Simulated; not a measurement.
# CuCd2P2O8, PBE: a self-consistent calculation at fixed positions

Program: an electronic-structure code (development build), plane waves with its own PAW datasets. The cell is strained, with displaced atoms. It was generated, and needn't be a real material.

## Input

Lengths are in Å, energies in eV and positions fractional. Keys for the starting density, mixing and convergence are left out.

```yaml
crystal:
  lattice:
    - [4.646793, 0.011851, -0.089765]
    - [1.867963, 5.134868, -0.082017]
    - [0.300102, 1.689754, 6.381388]
  atoms:
    - { symbol: Cu, position: [0.990612, 0.01081, 0.98864] }
    - { symbol: Cd, position: [0.266119, 0.295161, 0.301915] }
    - { symbol: Cd, position: [0.700326, 0.730662, 0.682282] }
    - { symbol: P, position: [0.364643, 0.302052, 0.787004] }
    - { symbol: P, position: [0.632655, 0.669957, 0.207862] }
    - { symbol: O, position: [0.81632, 0.382388, 0.33931] }
    - { symbol: O, position: [0.229314, 0.60054, 0.694338] }
    - { symbol: O, position: [0.325454, 0.707542, 0.160501] }
    - { symbol: O, position: [0.692863, 0.273156, 0.839145] }
    - { symbol: O, position: [0.226928, 0.231172, 0.990742] }
    - { symbol: O, position: [0.775501, 0.770628, 0.011376] }
    - { symbol: O, position: [0.378168, 0.155547, 0.629735] }
    - { symbol: O, position: [0.624188, 0.880705, 0.332373] }
kpoints:
  mp_grid: { grid: [4, 4, 3], shift: [0.5, 0.5, 0.5] }
magnetization:
  spin_polarized: false
scf:
  occupations: { method: fermi_dirac }
  lower_state_search: "off"
hamiltonian:
  pseudopotentials: { kind: paw }
  xc: pbe
basis:
  ecutwfc: 420
```

## Result

- Free energy: -29184.2059 eV per cell, -2244.9389 eV per atom (its zero depends on the PAW datasets)
- Energy extrapolated to zero smearing: -29184.1381 eV per cell
- Valence electrons: 117
- k-points at the start of the run: 24
- Spin: not polarised

Electrons near each atom are the smooth valence density's integral over a sphere (radii in Å: Cu 1.40, Cd 1.40, P 1.39, O 0.95). The spheres may overlap, only waves up to 11 Å⁻¹ are summed, and the values aren't ionic charges.

| Atom | Electrons |
|---|---|
| Cu 1 | 19.66 |
| Cd 2 | 18.93 |
| Cd 3 | 18.63 |
| P 4 | 10.89 |
| P 5 | 10.62 |
| O 6 | 5.90 |
| O 7 | 5.91 |
| O 8 | 6.08 |
| O 9 | 6.02 |
| O 10 | 6.00 |
| O 11 | 5.98 |
| O 12 | 6.04 |
| O 13 | 5.89 |

Long-wave Fourier components of the smooth valence density, as the integral over the cell of the density times exp(-iG·r), in electrons:

| h k l | d, Å | Re | Im |
|---|---|---|---|
| 0 0 1 | 6.401 | 11.9 | 0.27 |
| 0 1 0 | 4.971 | 5.25 | -2.18 |
| 0 1 1 | 4.502 | 3.26 | 1.90 |
| 1 0 0 | 4.355 | -1.34 | 0.13 |
| 1 1 0 | 4.048 | -20.7 | 0.05 |
| 1 0 -1 | 3.708 | 36.6 | 1.69 |
| 1 1 1 | 3.669 | 21.8 | 4.24 |
| 0 1 -1 | 3.527 | 30.5 | -3.03 |
| 1 0 1 | 3.502 | 2.48 | -1.93 |
| 1 1 -1 | 3.218 | 26.1 | -2.31 |
| 0 0 2 | 3.200 | -11.8 | 0.43 |
| 0 1 2 | 3.057 | 50.7 | -0.12 |
| 1 -1 0 | 2.824 | 37.0 | 8.68 |
| 1 -1 -1 | 2.775 | 5.37 | -0.07 |

This state isn't known to be the ground state.
